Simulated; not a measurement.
# La2F2Bi2S4, PBE: a self-consistent calculation at fixed positions

Program: an electronic-structure code (development build), plane waves with its own PAW datasets. The cell is a known structure type with other elements put in, then strained and with its atoms displaced. It was generated, and needn't be a real material.

## Input

Lengths are in Å, energies in eV and positions fractional. Keys for the starting density, mixing and convergence are left out.

```yaml
crystal:
  lattice:
    - [4.1009, 0.067311, 0.095189]
    - [0.067311, 4.075724, 0.034137]
    - [0.322368, 0.115608, 13.648745]
  atoms:
    - { symbol: La, position: [0.257478, 0.240471, 0.106514] }
    - { symbol: La, position: [0.747452, 0.739391, 0.880153] }
    - { symbol: F, position: [0.746065, 0.248227, 0.988814] }
    - { symbol: F, position: [0.268494, 0.785321, 0.991725] }
    - { symbol: Bi, position: [0.197414, 0.24965, 0.637162] }
    - { symbol: Bi, position: [0.729567, 0.779103, 0.384574] }
    - { symbol: S, position: [0.254121, 0.179457, 0.385907] }
    - { symbol: S, position: [0.731648, 0.774234, 0.607005] }
    - { symbol: S, position: [0.302671, 0.221058, 0.7968] }
    - { symbol: S, position: [0.717042, 0.745443, 0.204191] }
kpoints:
  mp_grid: { grid: [5, 5, 2], shift: [0.5, 0.0, 0.0] }
magnetization:
  spin_polarized: false
scf:
  occupations: { method: fermi_dirac }
  lower_state_search: "off"
hamiltonian:
  pseudopotentials: { kind: paw }
  xc: pbe
basis:
  ecutwfc: 420
```

## Result

- Free energy: -42528.5115 eV per cell, -4252.8511 eV per atom (its zero depends on the PAW datasets)
- Energy extrapolated to zero smearing: -42528.4207 eV per cell
- Valence electrons: 90
- k-points at the start of the run: 26
- Spin: not polarised

Electrons near each atom are the smooth valence density's integral over a sphere (radii in Å: La 1.40, F 0.96, Bi 1.40, S 1.32). The spheres may overlap, only waves up to 11 Å⁻¹ are summed, and the values aren't ionic charges.

| Atom | Electrons |
|---|---|
| La 1 | 8.13 |
| La 2 | 8.18 |
| F 3 | 6.72 |
| F 4 | 6.73 |
| Bi 5 | 12.90 |
| Bi 6 | 12.80 |
| S 7 | 5.30 |
| S 8 | 5.22 |
| S 9 | 5.58 |
| S 10 | 5.37 |

Long-wave Fourier components of the smooth valence density, as its integral over the cell times exp(-iG·r), in electrons:

| h k l | d, Å | Re | Im |
|---|---|---|---|
| 0 0 1 | 13.636 | 3.62 | 2.66 |
| 0 0 2 | 6.818 | 8.53 | 2.00 |
| 0 0 3 | 4.545 | 18.2 | -1.38 |
| 1 0 0 | 4.096 | -1.93 | 0.62 |
| 0 1 0 | 4.074 | 6.13 | 0.06 |
| 1 0 1 | 3.974 | 5.75 | 1.15 |
| 0 1 1 | 3.920 | 7.82 | -3.13 |
| 0 1 -1 | 3.886 | -10.6 | -0.09 |
| 1 0 -1 | 3.874 | -10.6 | -4.20 |
| 1 0 2 | 3.585 | -17.9 | -2.27 |
| 0 1 2 | 3.522 | -16.3 | 4.20 |
| 0 1 -2 | 3.473 | 19.0 | -0.68 |
| 1 0 -2 | 3.441 | 17.2 | 5.57 |
| 0 0 4 | 3.409 | -18.7 | 5.45 |

This state isn't known to be the ground state.
